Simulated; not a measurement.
# Se2PrRb, a composed functional: a self-consistent calculation at fixed positions

Program: an electronic-structure code (development build), plane waves with its own PAW datasets. The cell is disordered. It was generated, and needn't be a real material.

## Input

Lengths are in Å, energies in eV and positions fractional. Keys for the starting density, mixing and convergence are left out.

```yaml
crystal:
  lattice:
    - [5.450521, -0.444142, 0.198087]
    - [1.158086, 5.021178, -1.812634]
    - [0.193664, 0.203707, 4.587117]
  atoms:
    - { symbol: Se, position: [0.166741, 0.577893, 0.591063] }
    - { symbol: Se, position: [0.902447, 0.868856, 0.050335] }
    - { symbol: Pr, position: [0.704391, 0.363894, 0.926179] }
    - { symbol: Rb, position: [0.366417, 0.999971, 0.350727] }
kpoints:
  mp_grid: { grid: [4, 4, 4], shift: [0.5, 0.5, 0.0] }
magnetization:
  spin_polarized: false
scf:
  occupations: { method: fermi_dirac, width: 0.0169 }
  lower_state_search: standard
hamiltonian:
  pseudopotentials: { kind: paw }
  xc: { exchange: r2scan, correlation: pbe }
basis:
  ecutwfc: 500
```

## Result

- Free energy: -21181.6175 eV per cell, -5295.4044 eV per atom (its zero depends on the PAW datasets)
- Energy extrapolated to zero smearing: -21181.6153 eV per cell
- Valence electrons: 54
- k-points at the start of the run: 32
- Spin: not polarised

Electrons near each atom are the smooth valence density's integral over a sphere (radii in Å: Se 1.40, Pr 1.40, Rb 1.40). The spheres may overlap, only waves up to 11 Å⁻¹ are summed, and the values aren't ionic charges.

| Atom | Electrons |
|---|---|
| Se 1 | 15.04 |
| Se 2 | 15.15 |
| Pr 3 | 10.33 |
| Rb 4 | 7.57 |

Long-wave Fourier components of the smooth valence density, as its integral over the cell times exp(-iG·r), in electrons:

| h k l | d, Å | Re | Im |
|---|---|---|---|
| 1 0 0 | 5.394 | 11.4 | -0.03 |
| 0 1 0 | 5.181 | -2.31 | 9.80 |
| 0 0 1 | 4.380 | 5.23 | 1.77 |
| 1 1 0 | 4.057 | 4.66 | 18.3 |
| 0 1 -1 | 3.969 | 7.73 | 14.3 |
| 1 0 1 | 3.610 | 6.43 | 25.9 |
| 1 -1 0 | 3.481 | -5.29 | -5.27 |
| 1 0 -1 | 3.224 | 2.26 | 20.2 |
| 1 1 -1 | 3.216 | 12.7 | -3.39 |
| 1 -1 1 | 3.178 | 13.0 | -17.5 |
| 0 1 1 | 2.945 | 10.9 | -12.9 |
| 1 1 1 | 2.784 | 3.64 | 4.35 |
| 2 0 0 | 2.697 | -6.33 | 1.69 |
| 0 2 0 | 2.590 | 7.49 | 6.25 |

This state isn't known to be the ground state.
